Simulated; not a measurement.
# NiO3La, r2SCAN: a self-consistent calculation at fixed positions

Program: an electronic-structure code (development build), plane waves with its own PAW datasets. The cell is a known structure type with other elements put in, at an estimated volume. It was generated, and needn't be a real material.

## Input

Lengths are in Å, energies in eV and positions fractional. Keys for the starting density, mixing and convergence are left out.

```yaml
crystal:
  lattice:
    - [3.89912898, 0.0, 0.0]
    - [0.0, 3.89912898, 0.0]
    - [0.0, 0.0, 3.89912898]
  atoms:
    - { symbol: Ni, position: [0.0, 0.0, 0.0], spin: -1.0 }
    - { symbol: O, position: [0.5, 0.0, 0.0] }
    - { symbol: O, position: [0.0, 0.5, 0.0] }
    - { symbol: O, position: [0.0, 0.0, 0.5] }
    - { symbol: La, position: [0.5, 0.5, 0.5] }
kpoints:
  mp_grid: { grid: [5, 5, 5], shift: [0.5, 0.5, 0.5] }
magnetization:
  spin_polarized: true
scf:
  occupations: { method: fermi_dirac }
hamiltonian:
  pseudopotentials: { kind: paw }
  xc: r2scan
basis:
  ecutwfc: 500
```

## Result

- Free energy: -13820.1563 eV per cell, -2764.0313 eV per atom (its zero depends on the PAW datasets)
- Valence electrons: 47
- Spin: collinear
- Total spin moment of the cell: about -1.0 μB

Electrons near each atom are the smooth valence density's integral over a sphere (radii in Å: Ni 1.38, O 0.95, La 1.40). The spheres may overlap, only waves up to 11 Å⁻¹ are summed, and the values aren't ionic charges. The spin moments are the program's own, from other spheres that don't overlap.

| Atom | Electrons | Spin moment, μB |
|---|---|---|
| Ni 1 | 18.39 | -1.03 |
| O 2 | 5.69 | 0.02 |
| O 3 | 5.69 | 0.02 |
| O 4 | 5.69 | 0.02 |
| La 5 | 8.03 | 0.00 |

Long-wave Fourier components of the smooth valence density, as its integral over the cell times exp(-iG·r), in electrons:

| h k l | d, Å | Re | Im |
|---|---|---|---|
| 0 0 1 | 3.899 | 14.3 | 0.00 |
| 0 1 0 | 3.899 | 14.3 | 0.00 |
| 1 0 0 | 3.899 | 14.3 | 0.00 |
| 0 1 1 | 2.757 | 12.0 | 0.00 |
| 0 1 -1 | 2.757 | 12.0 | 0.00 |
| 1 0 1 | 2.757 | 12.0 | 0.00 |
| 1 0 -1 | 2.757 | 12.0 | 0.00 |
| 1 1 0 | 2.757 | 12.0 | 0.00 |
| 1 -1 0 | 2.757 | 12.0 | 0.00 |
| 1 1 1 | 2.251 | -1.28 | 0.00 |
| 1 1 -1 | 2.251 | -1.28 | 0.00 |
| 1 -1 1 | 2.251 | -1.28 | 0.00 |
| 1 -1 -1 | 2.251 | -1.28 | 0.00 |
| 0 0 2 | 1.950 | 20.2 | 0.00 |

This state isn't known to be the ground state.
